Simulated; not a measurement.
# Pb2Se2, a composed functional: a self-consistent calculation at fixed positions

Program: an electronic-structure code (development build), plane waves with its own PAW datasets. The cell is a known structure type with other elements put in, at an estimated volume, with no exact symmetry. It was generated, and needn't be a real material.

## Input

Lengths are in Å, energies in eV and positions fractional. Keys for the starting density, mixing and convergence are left out.

```yaml
crystal:
  lattice:
    - [-3.061997, 6.11933901, 3.05638271]
    - [3.08321689, 0.00519378, 3.06721605]
    - [3.09728598, 3.08175115, -0.0088743]
  atoms:
    - { symbol: Pb, position: [0.016295, 0.059225, 0.997563] }
    - { symbol: Pb, position: [0.476377, 0.385612, 0.029515] }
    - { symbol: Se, position: [0.257355, 0.798932, 0.537708] }
    - { symbol: Se, position: [0.753981, 0.264299, 0.492453] }
kpoints:
  mp_grid: { grid: [3, 5, 5], shift: [0.0, 0.0, 0.0] }
magnetization:
  spin_polarized: false
scf:
  occupations: { method: fermi_dirac, width: 0.0542 }
  lower_state_search: "off"
hamiltonian:
  pseudopotentials: { kind: paw }
  xc: { exchange: { slater: 0.62, b88: 0.38 }, correlation: pbe }
basis:
  ecutwfc: 420
```

## Result

- Free energy: -34142.8601 eV per cell, -8535.7150 eV per atom (its zero depends on the PAW datasets)
- Energy extrapolated to zero smearing: -34142.8598 eV per cell
- Valence electrons: 60
- k-points at the start of the run: 38
- Spin: not polarised

Electrons near each atom are the smooth valence density's integral over a sphere (radii in Å: Pb 1.40, Se 1.40). The spheres may overlap, only waves up to 11 Å⁻¹ are summed, and the values aren't ionic charges.

| Atom | Electrons |
|---|---|
| Pb 1 | 11.85 |
| Pb 2 | 11.98 |
| Se 3 | 15.05 |
| Se 4 | 14.86 |

Long-wave Fourier components of the smooth valence density, as its integral over the cell times exp(-iG·r), in electrons:

| h k l | d, Å | Re | Im |
|---|---|---|---|
| 1 0 0 | 7.073 | -0.25 | -2.96 |
| 0 1 1 | 3.723 | -5.19 | -5.89 |
| 1 0 1 | 3.717 | 3.65 | -0.94 |
| 0 1 0 | 3.704 | 4.20 | -9.58 |
| 0 0 1 | 3.566 | -6.48 | 0.79 |
| 1 1 1 | 3.553 | -7.42 | 9.11 |
| 1 -1 0 | 3.545 | -7.88 | -6.23 |
| 2 0 0 | 3.536 | -7.20 | 2.47 |
| 1 -1 -1 | 3.085 | 35.3 | 4.55 |
| 2 0 1 | 3.069 | 36.5 | -4.19 |
| 1 1 0 | 3.069 | 33.0 | -2.84 |
| 1 0 -1 | 2.830 | -2.38 | -3.24 |
| 2 -1 0 | 2.814 | -1.32 | 3.78 |
| 2 1 1 | 2.814 | 6.39 | -10.8 |

This state isn't known to be the ground state.
